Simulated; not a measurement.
# Cs2Sm2S4, PBE: a self-consistent calculation at fixed positions

Program: an electronic-structure code (development build), plane waves with its own PAW datasets. The cell is a known structure type with other elements put in, then strained and with its atoms displaced. It was generated, and needn't be a real material.

## Input

Lengths are in Å, energies in eV and positions fractional. Keys for the starting density, mixing and convergence are left out.

```yaml
crystal:
  lattice:
    - [2.008408, 3.505478, 0.096578]
    - [-1.928009, 3.45906, 0.02271]
    - [0.287476, 0.26803, 15.597459]
  atoms:
    - { symbol: Cs, position: [0.283996, 0.361943, 0.261598] }
    - { symbol: Cs, position: [0.636962, 0.677657, 0.754487] }
    - { symbol: Sm, position: [0.973187, 0.939831, 0.996901] }
    - { symbol: Sm, position: [0.944639, 0.999739, 0.503606] }
    - { symbol: S, position: [0.351639, 0.200938, 0.604006] }
    - { symbol: S, position: [0.586224, 0.701379, 0.099384] }
    - { symbol: S, position: [0.324379, 0.404259, 0.904396] }
    - { symbol: S, position: [0.656958, 0.635832, 0.400524] }
kpoints:
  mp_grid: { grid: [5, 5, 2], shift: [0.5, 0.5, 0.0] }
magnetization:
  spin_polarized: false
scf:
  occupations: { method: fermi_dirac }
  lower_state_search: "off"
hamiltonian:
  pseudopotentials: { kind: paw }
  xc: pbe
basis:
  ecutwfc: 420
```

## Result

- Free energy: -31441.9720 eV per cell, -3930.2465 eV per atom (its zero depends on the PAW datasets)
- Energy extrapolated to zero smearing: -31441.1930 eV per cell
- Valence electrons: 74
- k-points at the start of the run: 26
- Spin: not polarised

Electrons near each atom are the smooth valence density's integral over a sphere (radii in Å: Cs 1.40, Sm 1.40, S 1.32). The spheres may overlap, only waves up to 11 Å⁻¹ are summed, and the values aren't ionic charges.

| Atom | Electrons |
|---|---|
| Cs 1 | 6.75 |
| Cs 2 | 6.76 |
| Sm 3 | 13.88 |
| Sm 4 | 13.74 |
| S 5 | 5.43 |
| S 6 | 5.35 |
| S 7 | 5.55 |
| S 8 | 5.41 |

Long-wave Fourier components of the smooth valence density, as its integral over the cell times exp(-iG·r), in electrons:

| h k l | d, Å | Re | Im |
|---|---|---|---|
| 0 0 1 | 15.583 | -0.19 | 0.67 |
| 0 0 2 | 7.791 | 20.5 | 1.19 |
| 0 0 3 | 5.194 | 1.53 | 1.39 |
| 0 0 4 | 3.896 | 17.8 | -1.28 |
| 1 1 0 | 3.480 | 8.36 | 5.93 |
| 1 0 0 | 3.458 | 7.23 | 2.97 |
| 1 1 1 | 3.421 | 1.62 | 3.28 |
| 1 0 1 | 3.411 | -0.85 | -3.13 |
| 0 1 0 | 3.392 | 9.64 | 4.71 |
| 1 1 -1 | 3.372 | 1.41 | 3.23 |
| 1 0 -1 | 3.341 | 0.78 | -1.92 |
| 0 1 -1 | 3.325 | -2.48 | 3.26 |
| 0 1 1 | 3.304 | -2.69 | 7.23 |
| 1 0 2 | 3.220 | 18.1 | 6.18 |

This state isn't known to be the ground state.
